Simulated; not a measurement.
# Cl6Pd4Cs2, a composed functional: a self-consistent calculation at fixed positions

Program: an electronic-structure code (development build), plane waves with its own PAW datasets. The cell is a known structure type with other elements put in, then strained and with its atoms displaced. It was generated, and needn't be a real material.

## Input

Lengths are in Å, energies in eV and positions fractional. Keys for the starting density, mixing and convergence are left out.

```yaml
crystal:
  lattice:
    - [4.870028, 6.394082, -0.092005]
    - [4.741558, -6.291457, -0.055147]
    - [0.086989, 0.017405, -5.616438]
  atoms:
    - { symbol: Cl, position: [0.638425, 0.807396, 0.744729] }
    - { symbol: Cl, position: [0.397335, 0.228343, 0.304436] }
    - { symbol: Cl, position: [0.849362, 0.622865, 0.245718] }
    - { symbol: Cl, position: [0.181538, 0.38594, 0.731788] }
    - { symbol: Pd, position: [0.845817, 0.847504, 0.991951] }
    - { symbol: Pd, position: [0.161184, 0.166611, 0.539714] }
    - { symbol: Pd, position: [0.150132, 0.135994, 0.989653] }
    - { symbol: Pd, position: [0.821755, 0.851091, 0.512962] }
    - { symbol: Cs, position: [0.669308, 0.315023, 0.748651] }
    - { symbol: Cs, position: [0.294308, 0.660734, 0.278865] }
    - { symbol: Cl, position: [0.086944, 0.873437, 0.733932] }
    - { symbol: Cl, position: [0.89479, 0.089526, 0.267034] }
kpoints:
  mp_grid: { grid: [3, 3, 3], shift: [0.0, 0.5, 0.5] }
magnetization:
  spin_polarized: false
scf:
  occupations: { method: cold, width: 0.1194 }
  lower_state_search: "off"
hamiltonian:
  pseudopotentials: { kind: paw }
  xc: { exchange: r2scan, correlation: pbe }
basis:
  ecutwfc: 500
```

## Result

- Free energy: -45818.1913 eV per cell, -3818.1826 eV per atom (its zero depends on the PAW datasets)
- Energy extrapolated to zero smearing: -45818.1846 eV per cell
- Valence electrons: 132
- k-points at the start of the run: 14
- Spin: not polarised

Electrons near each atom are the smooth valence density's integral over a sphere (radii in Å: Cl 1.28, Pd 1.40, Cs 1.40). The spheres may overlap, only waves up to 11 Å⁻¹ are summed, and the values aren't ionic charges.

| Atom | Electrons |
|---|---|
| Cl 1 | 7.03 |
| Cl 2 | 6.36 |
| Cl 3 | 6.40 |
| Cl 4 | 6.63 |
| Pd 5 | 17.67 |
| Pd 6 | 17.81 |
| Pd 7 | 17.31 |
| Pd 8 | 18.06 |
| Cs 9 | 6.68 |
| Cs 10 | 6.69 |
| Cl 11 | 6.40 |
| Cl 12 | 6.44 |

Long-wave Fourier components of the smooth valence density, as its integral over the cell times exp(-iG·r), in electrons:

| h k l | d, Å | Re | Im |
|---|---|---|---|
| 1 0 0 | 7.735 | 37.4 | 1.49 |
| 0 1 0 | 7.583 | 35.4 | 0.51 |
| 1 -1 0 | 6.342 | 67.5 | 1.49 |
| 0 0 1 | 5.614 | -4.50 | 7.33 |
| 1 1 0 | 4.803 | -20.4 | 6.74 |
| 1 0 1 | 4.606 | 4.28 | 3.86 |
| 0 1 1 | 4.558 | 4.47 | 7.29 |
| 1 0 -1 | 4.484 | 3.29 | -0.86 |
| 0 1 -1 | 4.468 | -0.26 | -1.87 |
| 1 -1 1 | 4.215 | -1.54 | 2.60 |
| 1 -1 -1 | 4.192 | 1.57 | -11.0 |
| 2 -1 0 | 3.899 | 31.4 | 2.34 |
| 2 0 0 | 3.868 | -30.5 | -2.02 |
| 1 -2 0 | 3.841 | 40.6 | 2.88 |

This state isn't known to be the ground state.
